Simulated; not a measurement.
# GaS2, PBE: a self-consistent calculation at fixed positions

Program: an electronic-structure code (development build), plane waves with its own PAW datasets. The cell is a known structure type with other elements put in, then strained and with its atoms displaced. It was generated, and needn't be a real material.

## Input

Lengths are in Å, energies in eV and positions fractional. Keys for the starting density, mixing and convergence are left out.

```yaml
crystal:
  lattice:
    - [1.709538, 2.982093, 0.00789]
    - [-1.714051, 2.984698, -0.004331]
    - [0.020093, 0.003378, 5.654726]
  atoms:
    - { symbol: Ga, position: [0.96041, 0.027608, 0.006826] }
    - { symbol: S, position: [0.354551, 0.318022, 0.25584] }
    - { symbol: S, position: [0.687995, 0.699285, 0.744213] }
kpoints:
  mp_grid: { grid: [6, 6, 3], shift: [0.0, 0.0, 0.5] }
magnetization:
  spin_polarized: false
scf:
  occupations: { method: gaussian, width: 0.2175 }
  lower_state_search: "off"
hamiltonian:
  pseudopotentials: { kind: paw }
  xc: pbe
basis:
  ecutwfc: 420
```

## Result

- Free energy: -5587.5186 eV per cell, -1862.5062 eV per atom (its zero depends on the PAW datasets)
- Energy extrapolated to zero smearing: -5587.4884 eV per cell
- Valence electrons: 25
- k-points at the start of the run: 56
- Spin: not polarised

Electrons near each atom are the smooth valence density's integral over a sphere (radii in Å: Ga 1.40, S 1.32). The spheres may overlap, only waves up to 11 Å⁻¹ are summed, and the values aren't ionic charges.

| Atom | Electrons |
|---|---|
| Ga 1 | 12.20 |
| S 2 | 5.25 |
| S 3 | 5.19 |

Long-wave Fourier components of the smooth valence density, as its integral over the cell times exp(-iG·r), in electrons:

| h k l | d, Å | Re | Im |
|---|---|---|---|
| 0 0 1 | 5.655 | 11.0 | -0.49 |
| 1 1 0 | 2.983 | 5.81 | 1.31 |
| 0 1 0 | 2.971 | 6.99 | -1.46 |
| 1 0 0 | 2.967 | 6.16 | 2.56 |
| 0 0 2 | 2.827 | 4.12 | -0.75 |
| 1 1 1 | 2.640 | 11.5 | -0.31 |
| 1 1 -1 | 2.637 | 5.29 | 1.59 |
| 0 1 -1 | 2.636 | 12.1 | -1.30 |
| 1 0 1 | 2.635 | 4.80 | 2.21 |
| 0 1 1 | 2.624 | 4.50 | -1.61 |
| 1 0 -1 | 2.620 | 11.4 | 1.95 |
| 0 1 -2 | 2.054 | 7.68 | -0.64 |
| 1 0 2 | 2.054 | 7.90 | 1.05 |
| 1 1 2 | 2.053 | 8.11 | -0.29 |

This state isn't known to be the ground state.
